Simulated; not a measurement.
# O3PbTi, r2SCANh: a self-consistent calculation at fixed positions

Program: an electronic-structure code (development build), plane waves with its own PAW datasets. The cell is strained, with displaced atoms. It was generated, and needn't be a real material.

## Input

Lengths are in Å, energies in eV and positions fractional. Keys for the starting density, mixing and convergence are left out.

```yaml
crystal:
  lattice:
    - [3.89580572, 0.00501114, -0.01642133]
    - [0.00501114, 3.89892701, 0.01860984]
    - [-0.01739258, 0.01971053, 4.16119934]
  atoms:
    - { symbol: O, position: [0.49836371, 0.99919326, 0.62162909] }
    - { symbol: O, position: [0.00716019, 0.50216368, 0.61688716] }
    - { symbol: O, position: [0.49383356, 0.50701455, 0.13195175] }
    - { symbol: Pb, position: [0.00502, 0.9986053, 0.99987958] }
    - { symbol: Ti, position: [0.49905036, 0.49978037, 0.5316668], spin: 1.0 }
kpoints:
  mp_grid: { grid: [3, 3, 3], shift: [0, 0, 0] }
magnetization:
  spin_polarized: true
scf:
  occupations: { method: fermi_dirac, width: 0.1136 }
hamiltonian:
  pseudopotentials: { kind: paw }
  xc: r2scanh
basis:
  ecutwfc: 500
```

## Result

The hybrid ran on the mesh above. Its free energy and density were then corrected to a 5×5×4 mesh, by adding the change that an r2SCAN run showed between the two meshes.

- Free energy: -16133.6041 eV per cell, -3226.7208 eV per atom (its zero depends on the PAW datasets)
- Valence electrons: 44
- k-points at the start of the run: 14
- Spin: collinear, with every site's spin moment under 0.01 μB

Electrons near each atom are the smooth valence density's integral over a sphere (radii in Å: O 0.95, Pb 1.40, Ti 1.40). The spheres may overlap, only waves up to 11 Å⁻¹ are summed, and the values aren't ionic charges.

| Atom | Electrons |
|---|---|
| O 1 | 5.76 |
| O 2 | 5.76 |
| O 3 | 5.82 |
| Pb 4 | 11.82 |
| Ti 5 | 12.32 |

Long-wave Fourier components of the smooth valence density, as the integral over the cell of the density times exp(-iG·r), in electrons:

| h k l | d, Å | Re | Im |
|---|---|---|---|
| 0 0 1 | 4.161 | -3.13 | 4.96 |
| 0 1 0 | 3.899 | -4.31 | 0.39 |
| 1 0 0 | 3.896 | -4.32 | -0.83 |
| 0 1 1 | 2.859 | 11.1 | 2.10 |
| 1 0 -1 | 2.856 | 10.7 | -1.87 |
| 1 0 1 | 2.832 | 10.7 | 1.64 |
| 0 1 -1 | 2.832 | 10.8 | -1.81 |
| 1 1 0 | 2.759 | 9.19 | 0.06 |
| 1 -1 0 | 2.752 | 9.14 | 0.23 |
| 1 -1 -1 | 2.309 | 7.54 | 6.50 |
| 1 1 1 | 2.300 | 7.53 | -6.88 |
| 1 1 -1 | 2.299 | 7.79 | 6.29 |
| 1 -1 1 | 2.282 | 7.72 | -6.63 |
| 0 0 2 | 2.080 | 9.33 | -11.6 |

This state isn't known to be the ground state. A hybrid can settle in a wrong state on a partly filled d or f shell, so these values are doubtful.
